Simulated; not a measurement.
# Cu2Sc2O4, r2SCAN +U: a self-consistent calculation at fixed positions

Program: an electronic-structure code (development build), plane waves with its own PAW datasets. The cell is strained, with displaced atoms. It was generated, and needn't be a real material.

## Input

Lengths are in Å, energies in eV and positions fractional. Keys for the starting density, mixing and convergence are left out.

```yaml
crystal:
  lattice:
    - [1.786844, 2.667318, 0.041771]
    - [-1.681278, 2.60637, -0.018118]
    - [0.212242, 0.048395, 11.398763]
  atoms:
    - { symbol: Cu, position: [0.33161, 0.343176, 0.256385] }
    - { symbol: Cu, position: [0.654469, 0.625431, 0.752055] }
    - { symbol: Sc, position: [0.013078, 0.99053, 0.999627] }
    - { symbol: Sc, position: [0.966414, 0.00189, 0.496912] }
    - { symbol: O, position: [0.329419, 0.337272, 0.092591] }
    - { symbol: O, position: [0.643699, 0.74225, 0.586392] }
    - { symbol: O, position: [0.406496, 0.30381, 0.420523] }
    - { symbol: O, position: [0.716887, 0.631408, 0.916751] }
kpoints:
  mp_grid: { grid: [6, 6, 2], shift: [0.5, 0.0, 0.5] }
magnetization:
  spin_polarized: false
scf:
  occupations: { method: fermi_dirac }
hamiltonian:
  pseudopotentials: { kind: paw }
  xc: r2scan
  hubbard:
    projectors: all-electron-ortho-atomic
    sites: [{ species: Cu, l: d, u_eff: 3.07 }]
basis:
  ecutwfc: 500
```

## Result

- Free energy: -19826.2377 eV per cell, -2478.2797 eV per atom (its zero depends on the PAW datasets)
- Energy extrapolated to zero smearing: -19826.2377 eV per cell
- Valence electrons: 84
- k-points at the start of the run: 36
- Spin: not polarised

Electrons near each atom are the smooth valence density's integral over a sphere (radii in Å: Cu 1.40, Sc 1.40, O 0.95). The spheres may overlap, only waves up to 11 Å⁻¹ are summed, and the values aren't ionic charges.

| Atom | Electrons |
|---|---|
| Cu 1 | 18.81 |
| Cu 2 | 18.68 |
| Sc 3 | 9.99 |
| Sc 4 | 10.39 |
| O 5 | 5.77 |
| O 6 | 5.80 |
| O 7 | 5.82 |
| O 8 | 5.80 |

Eigenvalues of the Hubbard occupation matrices (for one spin):

- Cu 1 3d: 0.88 0.99 1.00 1.00 1.00
- Cu 2 3d: 0.89 0.99 1.00 1.00 1.00

Long-wave Fourier components of the smooth valence density, as its integral over the cell times exp(-iG·r), in electrons:

| h k l | d, Å | Re | Im |
|---|---|---|---|
| 0 0 1 | 11.393 | -0.71 | -0.24 |
| 0 0 2 | 5.697 | -6.05 | 1.65 |
| 0 0 3 | 3.798 | 0.33 | -0.41 |
| 1 0 0 | 2.946 | -12.7 | 1.63 |
| 1 0 1 | 2.877 | -28.2 | -1.52 |
| 0 0 4 | 2.848 | 31.0 | -1.52 |
| 0 1 0 | 2.847 | -12.8 | -1.75 |
| 1 0 -1 | 2.829 | 34.5 | -1.31 |
| 0 1 -1 | 2.778 | 26.6 | 2.48 |
| 0 1 1 | 2.746 | -32.1 | -1.32 |
| 1 0 2 | 2.655 | 19.9 | 2.12 |
| 1 1 0 | 2.635 | -6.35 | 1.24 |
| 1 0 -2 | 2.581 | 22.3 | 2.21 |
| 0 1 -2 | 2.572 | 23.1 | 3.85 |

This state isn't known to be the ground state.
